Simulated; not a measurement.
# Tl2Au6Br4, r2SCAN: a self-consistent calculation at fixed positions

Program: an electronic-structure code (development build), plane waves with its own PAW datasets. The cell is a known structure type with other elements put in, at an estimated volume. It was generated, and needn't be a real material.

## Input

Lengths are in Å, energies in eV and positions fractional. Keys for the starting density, mixing and convergence are left out.

```yaml
crystal:
  lattice:
    - [5.438151, 0.0, 0.0]
    - [0.0, 6.477623, 0.0]
    - [0.0, 0.0, 8.690607]
  atoms:
    - { symbol: Tl, position: [0.25, 0.5, 0.57444] }
    - { symbol: Tl, position: [0.75, 0.5, 0.42556] }
    - { symbol: Au, position: [0.25, 0.20949, 0.78478] }
    - { symbol: Au, position: [0.25, 0.79051, 0.78478] }
    - { symbol: Au, position: [0.75, 0.79051, 0.21522] }
    - { symbol: Au, position: [0.75, 0.20949, 0.21522] }
    - { symbol: Au, position: [0.0, 0.0, 0.0] }
    - { symbol: Au, position: [0.5, 0.0, 0.0] }
    - { symbol: Br, position: [0.25, 0.0, 0.3741] }
    - { symbol: Br, position: [0.75, 0.0, 0.6259] }
    - { symbol: Br, position: [0.25, 0.5, 0.1328] }
    - { symbol: Br, position: [0.75, 0.5, 0.8672] }
kpoints:
  mp_grid: { grid: [4, 3, 2], shift: [0.0, 0.5, 0.5] }
magnetization:
  spin_polarized: false
scf:
  occupations: { method: cold, width: 0.0154 }
  lower_state_search: "off"
hamiltonian:
  pseudopotentials: { kind: paw }
  xc: r2scan
basis:
  ecutwfc: 500
```

## Result

- Free energy: -113067.2293 eV per cell, -9422.2691 eV per atom (its zero depends on the PAW datasets)
- Energy extrapolated to zero smearing: -113067.2293 eV per cell
- Valence electrons: 168
- k-points at the start of the run: 6
- Spin: not polarised

Electrons near each atom are the smooth valence density's integral over a sphere (radii in Å: Tl 1.40, Au 1.40, Br 1.40). The spheres may overlap, only waves up to 11 Å⁻¹ are summed, and the values aren't ionic charges.

| Atom | Electrons |
|---|---|
| Tl 1 | 11.30 |
| Tl 2 | 11.30 |
| Au 3 | 17.81 |
| Au 4 | 17.81 |
| Au 5 | 17.81 |
| Au 6 | 17.81 |
| Au 7 | 17.93 |
| Au 8 | 17.93 |
| Br 9 | 5.97 |
| Br 10 | 5.97 |
| Br 11 | 5.93 |
| Br 12 | 5.93 |

Long-wave Fourier components of the smooth valence density, as its integral over the cell times exp(-iG·r), in electrons:

| h k l | d, Å | Re | Im |
|---|---|---|---|
| 0 0 1 | 8.691 | 29.7 | 0.00 |
| 0 1 0 | 6.478 | 29.3 | 0.00 |
| 0 1 1 | 5.194 | 38.9 | 0.00 |
| 0 1 -1 | 5.194 | 38.9 | 0.00 |
| 1 0 1 | 4.610 | 54.0 | 0.00 |
| 1 0 -1 | 4.610 | -54.0 | 0.00 |
| 0 0 2 | 4.345 | -14.2 | 0.00 |
| 1 1 1 | 3.756 | 6.27 | 0.00 |
| 1 1 -1 | 3.756 | -6.27 | 0.00 |
| 1 -1 1 | 3.756 | 6.27 | 0.00 |
| 1 -1 -1 | 3.756 | -6.27 | 0.00 |
| 0 1 2 | 3.609 | 5.70 | 0.00 |
| 0 1 -2 | 3.609 | 5.70 | 0.00 |
| 1 0 2 | 3.395 | 9.42 | 0.00 |

This state isn't known to be the ground state.
